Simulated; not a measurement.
# Dy3Pd3Mg3, BLYP: a self-consistent calculation at fixed positions

Program: an electronic-structure code (development build), plane waves with its own PAW datasets. The cell is a slab in vacuum. It was generated, and needn't be a real material.

## Input

Lengths are in Å, energies in eV and positions fractional. Keys for the starting density, mixing and convergence are left out.

```yaml
crystal:
  lattice:
    - [3.906827, 0.0, 0.0]
    - [0.295095, 13.377081, 0.0]
    - [0.0, 0.0, 19.82601184]
  atoms:
    - { symbol: Dy, position: [0.467094, 0.81163, 0.48191358] }
    - { symbol: Dy, position: [0.553255, 0.517668, 0.44458417] }
    - { symbol: Dy, position: [0.47365, 0.10518, 0.44105843] }
    - { symbol: Pd, position: [0.438822, 0.305665, 0.52612215] }
    - { symbol: Mg, position: [0.003635, 0.321442, 0.4287297] }
    - { symbol: Mg, position: [0.042442, 0.184578, 0.57127031] }
    - { symbol: Mg, position: [0.033176, 0.433847, 0.56074415] }
    - { symbol: Pd, position: [0.985986, 0.65544, 0.52420753] }
    - { symbol: Pd, position: [0.992585, 0.963609, 0.51242907] }
kpoints:
  mp_grid: { grid: [5, 2, 1], shift: [0.0, 0.0, 0.0] }
magnetization:
  spin_polarized: false
scf:
  occupations: { method: fermi_dirac, width: 0.137 }
  lower_state_search: "off"
hamiltonian:
  pseudopotentials: { kind: paw }
  xc: blyp
efield:
  axis: 3
  dipole_correction: true
  amplitude: -0.019
basis:
  ecutwfc: 420
```

## Result

- Free energy: -58617.5860 eV per cell, -6513.0651 eV per atom (its zero depends on the PAW datasets)
- Energy extrapolated to zero smearing: -58615.7467 eV per cell
- Valence electrons: 144
- k-points at the start of the run: 6
- Spin: not polarised

Electrons near each atom are the smooth valence density's integral over a sphere (radii in Å: Dy 1.40, Pd 1.40, Mg 1.40). The spheres may overlap, only waves up to 11 Å⁻¹ are summed, and the values aren't ionic charges.

| Atom | Electrons |
|---|---|
| Dy 1 | 17.86 |
| Dy 2 | 17.87 |
| Dy 3 | 17.84 |
| Pd 4 | 17.40 |
| Mg 5 | 8.96 |
| Mg 6 | 8.92 |
| Mg 7 | 9.00 |
| Pd 8 | 17.16 |
| Pd 9 | 17.21 |

Long-wave Fourier components of the smooth valence density, as its integral over the cell times exp(-iG·r), in electrons:

| h k l | d, Å | Re | Im |
|---|---|---|---|
| 0 0 1 | 19.826 | -136 | -5.34 |
| 0 1 0 | 13.377 | -4.65 | -11.4 |
| 0 1 1 | 11.089 | 3.80 | 8.00 |
| 0 1 -1 | 11.089 | 3.65 | 9.41 |
| 0 0 2 | 9.913 | 116 | 9.03 |
| 0 1 2 | 7.965 | -1.63 | 0.16 |
| 0 1 -2 | 7.965 | -0.69 | -2.99 |
| 0 2 0 | 6.689 | -0.68 | 1.13 |
| 0 0 3 | 6.609 | -86.9 | -10.1 |
| 0 2 1 | 6.338 | -1.58 | -7.62 |
| 0 2 -1 | 6.338 | 3.56 | 3.85 |
| 0 1 3 | 5.925 | -1.11 | -11.0 |
| 0 1 -3 | 5.925 | -3.74 | -5.67 |
| 0 2 2 | 5.545 | 2.93 | 14.4 |

This state isn't known to be the ground state.
